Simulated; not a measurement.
# VF6Cs2Tl, LDA: a self-consistent calculation at fixed positions

Program: an electronic-structure code (development build), plane waves with its own PAW datasets. The cell is strained, with displaced atoms. It was generated, and needn't be a real material.

## Input

Lengths are in Å, energies in eV and positions fractional. Keys for the starting density, mixing and convergence are left out.

```yaml
crystal:
  lattice:
    - [-0.046492, 4.568374, 4.553328]
    - [4.511187, -0.021938, 4.528773]
    - [4.538429, 4.571061, -0.049179]
  atoms:
    - { symbol: V, position: [0.969383, 0.031178, 0.0039] }
    - { symbol: F, position: [0.813458, 0.204674, 0.203935] }
    - { symbol: F, position: [0.188205, 0.77791, 0.230393] }
    - { symbol: F, position: [0.242879, 0.790117, 0.765016] }
    - { symbol: F, position: [0.81585, 0.195511, 0.752447] }
    - { symbol: F, position: [0.241549, 0.222438, 0.729197] }
    - { symbol: F, position: [0.789409, 0.772448, 0.219292] }
    - { symbol: Cs, position: [0.239193, 0.27203, 0.228002] }
    - { symbol: Cs, position: [0.753578, 0.74744, 0.766182] }
    - { symbol: Tl, position: [0.486872, 0.470678, 0.501169] }
kpoints:
  mp_grid: { grid: [4, 4, 4], shift: [0.0, 0.0, 0.5] }
magnetization:
  spin_polarized: true
  magnetic_field: 141.95
scf:
  occupations: { method: fermi_dirac }
hamiltonian:
  pseudopotentials: { kind: paw }
  xc: lda
basis:
  ecutwfc: 420
```

## Result

- Free energy: -29787.8856 eV per cell, -2978.7886 eV per atom (its zero depends on the PAW datasets)
- Energy extrapolated to zero smearing: -29787.8085 eV per cell
- Valence electrons: 86
- k-points at the start of the run: 32
- Spin: collinear
- Total spin moment of the cell: about 2.0 μB

Electrons near each atom are the smooth valence density's integral over a sphere (radii in Å: V 1.40, F 0.96, Cs 1.40, Tl 1.40). The spheres may overlap, only waves up to 11 Å⁻¹ are summed, and the values aren't ionic charges. The spin moments are the program's own, from other spheres that don't overlap.

| Atom | Electrons | Spin moment, μB |
|---|---|---|
| V 1 | 13.07 | 1.32 |
| F 2 | 6.77 | 0.02 |
| F 3 | 6.66 | 0.00 |
| F 4 | 6.63 | 0.00 |
| F 5 | 6.69 | 0.02 |
| F 6 | 6.67 | 0.00 |
| F 7 | 6.65 | 0.01 |
| Cs 8 | 6.67 | 0.00 |
| Cs 9 | 6.67 | 0.00 |
| Tl 10 | 11.22 | 0.00 |

Long-wave Fourier components of the smooth valence density, as its integral over the cell times exp(-iG·r), in electrons:

| h k l | d, Å | Re | Im |
|---|---|---|---|
| 0 0 1 | 5.301 | 5.72 | 0.24 |
| 1 0 0 | 5.297 | 10.8 | 0.34 |
| 0 1 0 | 5.259 | 8.43 | -3.32 |
| 1 1 1 | 5.226 | 9.20 | -2.32 |
| 1 0 1 | 4.581 | 23.1 | 1.30 |
| 1 1 0 | 4.565 | 21.8 | 2.69 |
| 0 1 1 | 4.548 | 22.3 | 2.63 |
| 1 0 -1 | 3.248 | 12.7 | 7.52 |
| 0 1 -1 | 3.242 | 12.0 | -0.21 |
| 1 -1 0 | 3.234 | 14.7 | 4.54 |
| 2 1 1 | 3.225 | 13.7 | 0.29 |
| 1 1 2 | 3.220 | 12.1 | 1.77 |
| 1 2 1 | 3.196 | 12.7 | 2.55 |
| 1 1 -1 | 2.768 | -1.79 | -1.03 |

This state isn't known to be the ground state.
